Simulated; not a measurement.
# C8Ca4, r2SCAN: a self-consistent calculation at fixed positions

Program: an electronic-structure code (development build), plane waves with its own PAW datasets. The cell matches entry 1540818 of the Crystallography Open Database, at 1.000 times its volume per atom.

## Input

Lengths are in Å, energies in eV and positions fractional. Keys for the starting density, mixing and convergence are left out.

```yaml
crystal:
  lattice:
    - [4.22033, 5.91999, 0.0]
    - [4.19967, -5.91999, 0.0]
    - [0.17186, 0.23337, -3.92933]
  atoms:
    - { symbol: C, position: [0.313, 0.061, 0.808] }
    - { symbol: C, position: [0.687, 0.939, 0.192] }
    - { symbol: Ca, position: [0.516, 0.234, 0.283] }
    - { symbol: Ca, position: [0.484, 0.766, 0.717] }
    - { symbol: Ca, position: [0.984, 0.766, 0.217] }
    - { symbol: Ca, position: [0.016, 0.234, 0.783] }
    - { symbol: C, position: [0.19, 0.942, 0.683] }
    - { symbol: C, position: [0.81, 0.058, 0.317] }
    - { symbol: C, position: [0.75, 0.43, 0.683] }
    - { symbol: C, position: [0.25, 0.57, 0.317] }
    - { symbol: C, position: [0.75, 0.57, 0.808] }
    - { symbol: C, position: [0.25, 0.43, 0.192] }
kpoints:
  mp_grid: { grid: [3, 3, 5], shift: [0.0, 0.5, 0.0] }
magnetization:
  spin_polarized: false
scf:
  occupations: { method: fermi_dirac }
  lower_state_search: "off"
hamiltonian:
  pseudopotentials: { kind: paw }
  xc: r2scan
basis:
  ecutwfc: 500
```

## Result

- Free energy: -9297.7186 eV per cell, -774.8099 eV per atom (its zero depends on the PAW datasets)
- Energy extrapolated to zero smearing: -9297.7186 eV per cell
- Valence electrons: 72
- k-points at the start of the run: 23
- Spin: not polarised

Electrons near each atom are the smooth valence density's integral over a sphere (radii in Å: C 1.06, Ca 1.40). The spheres may overlap, only waves up to 11 Å⁻¹ are summed, and the values aren't ionic charges.

| Atom | Electrons |
|---|---|
| C 1 | 4.55 |
| C 2 | 4.55 |
| Ca 3 | 8.41 |
| Ca 4 | 8.41 |
| Ca 5 | 8.39 |
| Ca 6 | 8.39 |
| C 7 | 4.55 |
| C 8 | 4.55 |
| C 9 | 4.60 |
| C 10 | 4.60 |
| C 11 | 4.60 |
| C 12 | 4.60 |

Long-wave Fourier components of the smooth valence density, as its integral over the cell times exp(-iG·r), in electrons:

| h k l | d, Å | Re | Im |
|---|---|---|---|
| 0 1 0 | 6.856 | 3.79 | 0.00 |
| 1 0 0 | 6.851 | -0.14 | 0.00 |
| 1 1 0 | 4.206 | -0.17 | 0.00 |
| 0 0 1 | 3.929 | -0.65 | 0.00 |
| 1 -2 0 | 3.569 | 0.11 | 0.00 |
| 2 -1 0 | 3.567 | 7.46 | 0.00 |
| 1 0 1 | 3.516 | 4.88 | 0.00 |
| 0 2 0 | 3.428 | -9.70 | 0.00 |
| 2 0 0 | 3.425 | 5.37 | 0.00 |
| 0 1 1 | 3.411 | 0.05 | 0.00 |
| 0 1 -1 | 3.408 | -0.10 | 0.00 |
| 1 -1 1 | 3.365 | -1.25 | 0.00 |
| 1 0 -1 | 3.310 | 1.63 | 0.00 |
| 1 -1 -1 | 3.186 | 7.14 | 0.00 |

This state isn't known to be the ground state.
